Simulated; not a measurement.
# S8B4Ba2, RPBE: a self-consistent calculation at fixed positions

Program: an electronic-structure code (development build), plane waves with its own PAW datasets. The cell is strained, with displaced atoms. It was generated, and needn't be a real material.

## Input

Lengths are in Å, energies in eV and positions fractional. Keys for the starting density, mixing and convergence are left out.

```yaml
crystal:
  lattice:
    - [6.836768, -0.123567, -0.012607]
    - [3.564322, -8.252, 0.006153]
    - [2.22978, -0.031172, -5.760538]
  atoms:
    - { symbol: S, position: [0.2937, 0.016204, 0.764181] }
    - { symbol: S, position: [0.316751, 0.972257, 0.257993] }
    - { symbol: B, position: [0.870347, 0.736232, 0.622618] }
    - { symbol: B, position: [0.594934, 0.263704, 0.133242] }
    - { symbol: B, position: [0.458652, 0.05017, 0.936683] }
    - { symbol: B, position: [0.476419, 0.955285, 0.447187] }
    - { symbol: S, position: [0.426122, 0.273041, 0.952911] }
    - { symbol: S, position: [0.707275, 0.722577, 0.468625] }
    - { symbol: Ba, position: [0.915019, 0.294394, 0.526462] }
    - { symbol: Ba, position: [0.225439, 0.687334, 0.011358] }
    - { symbol: S, position: [0.669435, 0.106218, 0.339919] }
    - { symbol: S, position: [0.778863, 0.910662, 0.829899] }
    - { symbol: S, position: [0.164069, 0.563259, 0.557754] }
    - { symbol: S, position: [0.713195, 0.431507, 0.065628] }
kpoints:
  mp_grid: { grid: [3, 3, 3], shift: [0.0, 0.5, 0.0] }
magnetization:
  spin_polarized: false
scf:
  occupations: { method: fermi_dirac }
  lower_state_search: "off"
hamiltonian:
  pseudopotentials: { kind: paw }
  xc: rpbe
basis:
  ecutwfc: 420
```

## Result

- Free energy: -19803.9851 eV per cell, -1414.5704 eV per atom (its zero depends on the PAW datasets)
- Energy extrapolated to zero smearing: -19803.9851 eV per cell
- Valence electrons: 80
- k-points at the start of the run: 14
- Spin: not polarised

Electrons near each atom are the smooth valence density's integral over a sphere (radii in Å: S 1.32, B 1.15, Ba 1.40). The spheres may overlap, only waves up to 11 Å⁻¹ are summed, and the values aren't ionic charges.

| Atom | Electrons |
|---|---|
| S 1 | 5.59 |
| S 2 | 5.60 |
| B 3 | 3.16 |
| B 4 | 3.18 |
| B 5 | 3.08 |
| B 6 | 3.06 |
| S 7 | 5.61 |
| S 8 | 5.62 |
| Ba 9 | 7.30 |
| Ba 10 | 7.31 |
| S 11 | 5.52 |
| S 12 | 5.54 |
| S 13 | 5.38 |
| S 14 | 5.39 |

Long-wave Fourier components of the smooth valence density, as the integral over the cell of the density times exp(-iG·r), in electrons:

| h k l | d, Å | Re | Im |
|---|---|---|---|
| 0 1 0 | 8.186 | 6.92 | -0.67 |
| 1 1 0 | 6.006 | -4.55 | 2.92 |
| 1 0 0 | 5.867 | -6.70 | 1.72 |
| 0 0 1 | 5.756 | -0.37 | 1.07 |
| 1 1 1 | 5.117 | 6.91 | 2.20 |
| 1 0 1 | 5.039 | -7.68 | -1.84 |
| 0 1 -1 | 4.716 | 3.14 | -2.33 |
| 0 1 1 | 4.702 | -3.86 | -1.31 |
| 1 2 0 | 4.217 | -13.5 | -7.28 |
| 0 2 0 | 4.093 | -0.79 | -0.86 |
| 1 -1 0 | 4.075 | -13.6 | -5.89 |
| 1 2 1 | 3.868 | -1.01 | 5.85 |
| 1 -1 1 | 3.768 | -0.86 | -4.72 |
| 1 1 -1 | 3.589 | 10.4 | 10.5 |

This state isn't known to be the ground state.
